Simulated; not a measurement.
# NiNb2Se4, PBEsol with spin-orbit coupling: a self-consistent calculation at fixed positions

Program: an electronic-structure code (development build), plane waves with its own PAW datasets. The cell is a known structure type with other elements put in, then strained and with its atoms displaced. It was generated, and needn't be a real material.

## Input

Lengths are in Å, energies in eV and positions fractional. Keys for the starting density, mixing and convergence are left out.

```yaml
crystal:
  lattice:
    - [0.023089, 3.513413, -0.033601]
    - [6.500155, -1.713247, 0.07585]
    - [2.737315, 0.072198, -5.56006]
  atoms:
    - { symbol: Ni, position: [0.012272, 0.021949, 0.979535], spin: 2, spin_axis: [0.44166, 0.01165, -0.89711] }
    - { symbol: Nb, position: [0.804437, 0.499066, 0.283843], spin: 1, spin_axis: [0.44166, 0.01165, -0.89711] }
    - { symbol: Nb, position: [0.268839, 0.55859, 0.678209], spin: 1, spin_axis: [0.44166, 0.01165, -0.89711] }
    - { symbol: Se, position: [0.590104, 0.258373, 0.03144] }
    - { symbol: Se, position: [0.435944, 0.741364, 0.944176] }
    - { symbol: Se, position: [0.1064, 0.234626, 0.594275] }
    - { symbol: Se, position: [0.921607, 0.78356, 0.448418] }
kpoints:
  mp_grid: { grid: [5, 3, 3], shift: [0.5, 0.5, 0.5] }
magnetization:
  noncollinear: true
  spin_orbit: true
scf:
  occupations: { method: fermi_dirac }
hamiltonian:
  pseudopotentials: { kind: paw_fr }
  xc: pbesol
basis:
  ecutwfc: 420
```

## Result

- Free energy: -36498.7537 eV per cell, -5214.1077 eV per atom (its zero depends on the PAW datasets)
- Energy extrapolated to zero smearing: -36498.6598 eV per cell
- Valence electrons: 108
- k-points at the start of the run: 45
- Spin: spinor wavefunctions, with every site's spin moment under 0.01 μB

Electrons near each atom are the smooth valence density's integral over a sphere (radii in Å: Ni 1.38, Nb 1.40, Se 1.40). The spheres may overlap, only waves up to 11 Å⁻¹ are summed, and the values aren't ionic charges.

| Atom | Electrons |
|---|---|
| Ni 1 | 17.86 |
| Nb 2 | 11.46 |
| Nb 3 | 11.86 |
| Se 4 | 15.16 |
| Se 5 | 15.26 |
| Se 6 | 15.46 |
| Se 7 | 15.59 |

Long-wave Fourier components of the smooth valence density, as its integral over the cell times exp(-iG·r), in electrons:

| h k l | d, Å | Re | Im |
|---|---|---|---|
| 0 1 0 | 5.868 | -1.46 | 1.25 |
| 0 0 1 | 5.584 | 11.4 | 6.75 |
| 0 1 1 | 5.372 | 18.6 | -2.64 |
| 0 1 -1 | 3.379 | 12.9 | -7.44 |
| 1 0 0 | 3.368 | 14.7 | -1.59 |
| 1 -1 0 | 3.362 | 15.6 | 1.47 |
| 0 2 1 | 3.239 | 15.2 | -9.33 |
| 0 1 2 | 3.095 | -0.84 | 5.39 |
| 1 0 1 | 3.086 | -0.73 | 1.90 |
| 1 -1 -1 | 3.025 | 17.8 | -3.32 |
| 0 2 0 | 2.934 | -17.2 | -5.84 |
| 0 0 2 | 2.792 | 32.9 | 0.36 |
| 1 -1 1 | 2.755 | -29.0 | 4.96 |
| 1 0 -1 | 2.718 | -38.2 | 3.62 |

This state isn't known to be the ground state.
